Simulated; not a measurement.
# Mg2F4, PBEsol: a self-consistent calculation at fixed positions

Program: an electronic-structure code (development build), plane waves with its own PAW datasets. The cell is strained, with displaced atoms. It was generated, and needn't be a real material.

## Input

Lengths are in Å, energies in eV and positions fractional. Keys for the starting density, mixing and convergence are left out.

```yaml
crystal:
  lattice:
    - [4.575295, 0.015135, 0.016789]
    - [0.015135, 4.588205, 0.006037]
    - [0.011079, 0.003984, 3.048019]
  atoms:
    - { symbol: Mg, position: [0.970151, 0.95431, 0.943357], spin: 0.1667 }
    - { symbol: Mg, position: [0.429701, 0.530559, 0.594343], spin: 0.1667 }
    - { symbol: F, position: [0.331639, 0.250397, 0.987433], spin: 0.1667 }
    - { symbol: F, position: [0.152077, 0.796252, 0.563567], spin: 0.1667 }
    - { symbol: F, position: [0.649633, 0.662572, 0.036049], spin: 0.1667 }
    - { symbol: F, position: [0.803303, 0.223553, 0.492747], spin: 0.1667 }
kpoints:
  mp_grid: { grid: [4, 4, 6], shift: [0.5, 0.0, 0.5] }
magnetization:
  spin_polarized: true
scf:
  occupations: { method: fermi_dirac, width: 0.0393 }
hamiltonian:
  pseudopotentials: { kind: paw }
  xc: pbesol
basis:
  ecutwfc: 420
total_charge: 1.0
```

## Result

- Free energy: -7035.9939 eV per cell, -1172.6656 eV per atom (its zero depends on the PAW datasets)
- Energy extrapolated to zero smearing: -7035.9813 eV per cell
- Valence electrons: 47
- k-points at the start of the run: 48
- Spin: collinear
- Total spin moment of the cell: about 1.0 μB

Electrons near each atom are the smooth valence density's integral over a sphere (radii in Å: Mg 1.40, F 0.96). The spheres may overlap, only waves up to 11 Å⁻¹ are summed, and the values aren't ionic charges. The spin moments are the program's own, from other spheres that don't overlap.

| Atom | Electrons | Spin moment, μB |
|---|---|---|
| Mg 1 | 10.60 | 0.00 |
| Mg 2 | 10.61 | 0.00 |
| F 3 | 6.59 | 0.31 |
| F 4 | 6.86 | 0.03 |
| F 5 | 6.69 | 0.17 |
| F 6 | 6.52 | 0.41 |

Long-wave Fourier components of the smooth valence density, as its integral over the cell times exp(-iG·r), in electrons:

| h k l | d, Å | Re | Im |
|---|---|---|---|
| 0 1 0 | 4.588 | -0.66 | 2.90 |
| 1 0 0 | 4.575 | -0.47 | -1.64 |
| 1 1 0 | 3.250 | 17.5 | 3.53 |
| 1 -1 0 | 3.229 | 15.3 | -0.56 |
| 0 0 1 | 3.048 | 1.02 | 7.66 |
| 1 0 1 | 2.545 | 5.72 | 2.76 |
| 0 1 1 | 2.542 | 4.48 | -0.04 |
| 0 1 -1 | 2.536 | 8.72 | 0.63 |
| 1 0 -1 | 2.528 | -2.68 | 1.85 |
| 0 2 0 | 2.294 | -3.56 | -1.93 |
| 2 0 0 | 2.288 | 1.07 | 5.18 |
| 1 1 1 | 2.231 | -17.1 | 5.81 |
| 1 -1 1 | 2.220 | 16.0 | -0.85 |
| 1 1 -1 | 2.216 | -9.90 | -7.87 |

This state isn't known to be the ground state.
